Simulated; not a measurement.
# InSe, r2SCAN: a self-consistent calculation at fixed positions

Program: an electronic-structure code (development build), plane waves with its own PAW datasets. The cell is a known structure type with other elements put in, at an estimated volume. It was generated, and needn't be a real material.

## Input

Lengths are in Å, energies in eV and positions fractional. Keys for the starting density, mixing and convergence are left out.

```yaml
crystal:
  lattice:
    - [0.0, 2.997713, 2.997713]
    - [2.997713, 0.0, 2.997713]
    - [2.997713, 2.997713, 0.0]
  atoms:
    - { symbol: In, position: [0.0, 0.0, 0.0] }
    - { symbol: Se, position: [0.25, 0.25, 0.25] }
kpoints:
  mp_grid: { grid: [5, 5, 5], shift: [0.0, 0.0, 0.0] }
magnetization:
  spin_polarized: false
scf:
  occupations: { method: cold, width: 0.0474 }
  lower_state_search: "off"
hamiltonian:
  pseudopotentials: { kind: paw }
  xc: r2scan
basis:
  ecutwfc: 500
```

## Result

- Free energy: -11090.0404 eV per cell, -5545.0202 eV per atom (its zero depends on the PAW datasets)
- Energy extrapolated to zero smearing: -11090.0381 eV per cell
- Valence electrons: 29
- k-points at the start of the run: 10
- Spin: not polarised

Electrons near each atom are the smooth valence density's integral over a sphere (radii in Å: In 1.40, Se 1.40). The spheres may overlap, only waves up to 11 Å⁻¹ are summed, and the values aren't ionic charges.

| Atom | Electrons |
|---|---|
| In 1 | 11.58 |
| Se 2 | 15.23 |

Long-wave Fourier components of the smooth valence density, as its integral over the cell times exp(-iG·r), in electrons:

| h k l | d, Å | Re | Im |
|---|---|---|---|
| 0 0 1 | 3.462 | 8.43 | -11.9 |
| 0 1 0 | 3.462 | 8.43 | -11.9 |
| 1 0 0 | 3.462 | 8.43 | -11.9 |
| 1 1 1 | 3.462 | 8.43 | 11.9 |
| 0 1 1 | 2.998 | -3.35 | 0.00 |
| 1 0 1 | 2.998 | -3.35 | 0.00 |
| 1 1 0 | 2.998 | -3.35 | 0.00 |
| 0 1 -1 | 2.120 | 13.4 | 0.00 |
| 1 0 -1 | 2.120 | 13.4 | 0.00 |
| 1 1 2 | 2.120 | 13.4 | 0.00 |
| 1 2 1 | 2.120 | 13.4 | 0.00 |
| 1 -1 0 | 2.120 | 13.4 | 0.00 |
| 2 1 1 | 2.120 | 13.4 | 0.00 |
| 0 1 2 | 1.808 | 4.05 | 6.96 |

This state isn't known to be the ground state.
